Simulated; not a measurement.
# Tl4Pd2Sr2, RPBE with spin-orbit coupling: a self-consistent calculation at fixed positions

Program: an electronic-structure code (development build), plane waves with its own PAW datasets. The cell is strained, with displaced atoms. It was generated, and needn't be a real material.

## Input

Lengths are in Å, energies in eV and positions fractional. Keys for the starting density, mixing and convergence are left out.

```yaml
crystal:
  lattice:
    - [4.385655, -0.058009, -0.041176]
    - [2.263842, -5.476164, 0.014218]
    - [0.074622, 0.051526, -8.028962]
  atoms:
    - { symbol: Tl, position: [0.110644, 0.69465, 0.441256] }
    - { symbol: Tl, position: [0.843509, 0.315469, 0.954209] }
    - { symbol: Tl, position: [0.890059, 0.285018, 0.539059] }
    - { symbol: Tl, position: [0.171162, 0.680675, 0.053104] }
    - { symbol: Pd, position: [0.266171, 0.422003, 0.753248], spin: 1, spin_axis: [0.00929, 0.00642, -0.99994] }
    - { symbol: Pd, position: [0.732805, 0.56394, 0.242177], spin: 1, spin_axis: [0.00929, 0.00642, -0.99994] }
    - { symbol: Sr, position: [0.4746, 0.116431, 0.248589] }
    - { symbol: Sr, position: [0.569854, 0.854715, 0.759106] }
kpoints:
  mp_grid: { grid: [5, 4, 3], shift: [0.5, 0.5, 0.0] }
magnetization:
  noncollinear: true
  spin_orbit: true
scf:
  occupations: { method: fermi_dirac, width: 0.0389 }
hamiltonian:
  pseudopotentials: { kind: paw_fr }
  xc: rpbe
basis:
  ecutwfc: 420
```

## Result

- Free energy: -67049.9222 eV per cell, -8381.2403 eV per atom (its zero depends on the PAW datasets)
- Energy extrapolated to zero smearing: -67049.9116 eV per cell
- Valence electrons: 108
- k-points at the start of the run: 60
- Spin: spinor wavefunctions, with every site's spin moment under 0.01 μB

Electrons near each atom are the smooth valence density's integral over a sphere (radii in Å: Tl 1.40, Pd 1.40, Sr 1.40). The spheres may overlap, only waves up to 11 Å⁻¹ are summed, and the values aren't ionic charges.

| Atom | Electrons |
|---|---|
| Tl 1 | 11.45 |
| Tl 2 | 11.49 |
| Tl 3 | 11.42 |
| Tl 4 | 11.49 |
| Pd 5 | 17.36 |
| Pd 6 | 17.45 |
| Sr 7 | 8.08 |
| Sr 8 | 8.06 |

Long-wave Fourier components of the smooth valence density, as its integral over the cell times exp(-iG·r), in electrons:

| h k l | d, Å | Re | Im |
|---|---|---|---|
| 0 0 1 | 8.027 | 1.75 | -1.90 |
| 0 1 0 | 5.445 | -32.7 | -0.81 |
| 0 1 -1 | 4.534 | -17.0 | 0.33 |
| 0 1 1 | 4.479 | 10.7 | 1.41 |
| 1 1 0 | 4.105 | -2.68 | 0.19 |
| 1 0 0 | 4.030 | 8.52 | 1.18 |
| 0 0 2 | 4.014 | -11.2 | 0.93 |
| 1 1 1 | 3.674 | -8.59 | -2.94 |
| 1 1 -1 | 3.636 | 12.8 | 0.91 |
| 1 0 1 | 3.634 | 11.3 | -0.10 |
| 1 0 -1 | 3.570 | -19.9 | 0.22 |
| 0 1 -2 | 3.251 | 7.26 | -1.57 |
| 0 1 2 | 3.211 | 7.18 | -0.88 |
| 1 1 2 | 2.888 | 23.8 | -1.78 |

This state isn't known to be the ground state.
